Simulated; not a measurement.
# Tl2S4In2, a composed functional: a self-consistent calculation at fixed positions

Program: an electronic-structure code (development build), plane waves with its own PAW datasets. The cell matches entry 1539469 of the Crystallography Open Database, at 1.036 times its volume per atom.

## Input

Lengths are in Å, energies in eV and positions fractional. Keys for the starting density, mixing and convergence are left out.

```yaml
crystal:
  lattice:
    - [3.855162, 0.0, 0.0]
    - [-1.927581, 3.338672, 0.0]
    - [0.0, 0.0, 15.086738]
  atoms:
    - { symbol: Tl, position: [0.3333, 0.6667, 0.5] }
    - { symbol: S, position: [0.0, 0.0, 0.333] }
    - { symbol: S, position: [0.0, 0.0, 0.667] }
    - { symbol: S, position: [0.3333, 0.6667, 0.167] }
    - { symbol: S, position: [0.3334, 0.6667, 0.833] }
    - { symbol: Tl, position: [0.0, 0.0, 0.0] }
    - { symbol: In, position: [0.6667, 0.3333, 0.25] }
    - { symbol: In, position: [0.6666, 0.3333, 0.75] }
kpoints:
  mp_grid: { grid: [3, 3, 1], shift: [0, 0, 0] }
magnetization:
  spin_polarized: false
scf:
  occupations: { method: fermi_dirac }
hamiltonian:
  pseudopotentials: { kind: paw }
  xc: { preset: r2scan0, exx: 0.255 }
basis:
  ecutwfc: 500
```

## Result

The hybrid ran on the mesh above. Its free energy and density were then corrected to a 5×5×2 mesh, by adding the change that an r2SCAN run showed between the two meshes.

- Free energy: -37762.3092 eV per cell, -4720.2887 eV per atom (its zero depends on the PAW datasets)
- Valence electrons: 76
- k-points at the start of the run: 5
- Spin: not polarised

Electrons near each atom are the smooth valence density's integral over a sphere (radii in Å: Tl 1.40, S 1.32, In 1.40). The spheres may overlap, only waves up to 11 Å⁻¹ are summed, and the values aren't ionic charges.

| Atom | Electrons |
|---|---|
| Tl 1 | 11.12 |
| S 2 | 5.42 |
| S 3 | 5.42 |
| S 4 | 5.42 |
| S 5 | 5.42 |
| Tl 6 | 11.12 |
| In 7 | 11.49 |
| In 8 | 11.49 |

Long-wave Fourier components of the smooth valence density, as the integral over the cell of the density times exp(-iG·r), in electrons:

| h k l | d, Å | Re | Im |
|---|---|---|---|
| 0 0 2 | 7.543 | -11.1 | 0.00 |
| 0 0 4 | 3.772 | 27.3 | 0.00 |
| 0 1 0 | 3.339 | -1.13 | -1.96 |
| 1 0 0 | 3.339 | -1.13 | 1.96 |
| 1 -1 0 | 3.339 | -1.14 | -1.96 |
| 0 1 1 | 3.260 | 6.67 | -3.85 |
| 0 1 -1 | 3.260 | 6.67 | -3.85 |
| 1 0 1 | 3.260 | 6.67 | 3.85 |
| 1 0 -1 | 3.260 | 6.67 | 3.86 |
| 1 -1 1 | 3.260 | 6.68 | -3.84 |
| 1 -1 -1 | 3.260 | 6.67 | -3.85 |
| 0 1 2 | 3.053 | 9.80 | 17.0 |
| 0 1 -2 | 3.053 | 9.80 | 17.0 |
| 1 0 2 | 3.053 | 9.80 | -17.0 |

This state isn't known to be the ground state.
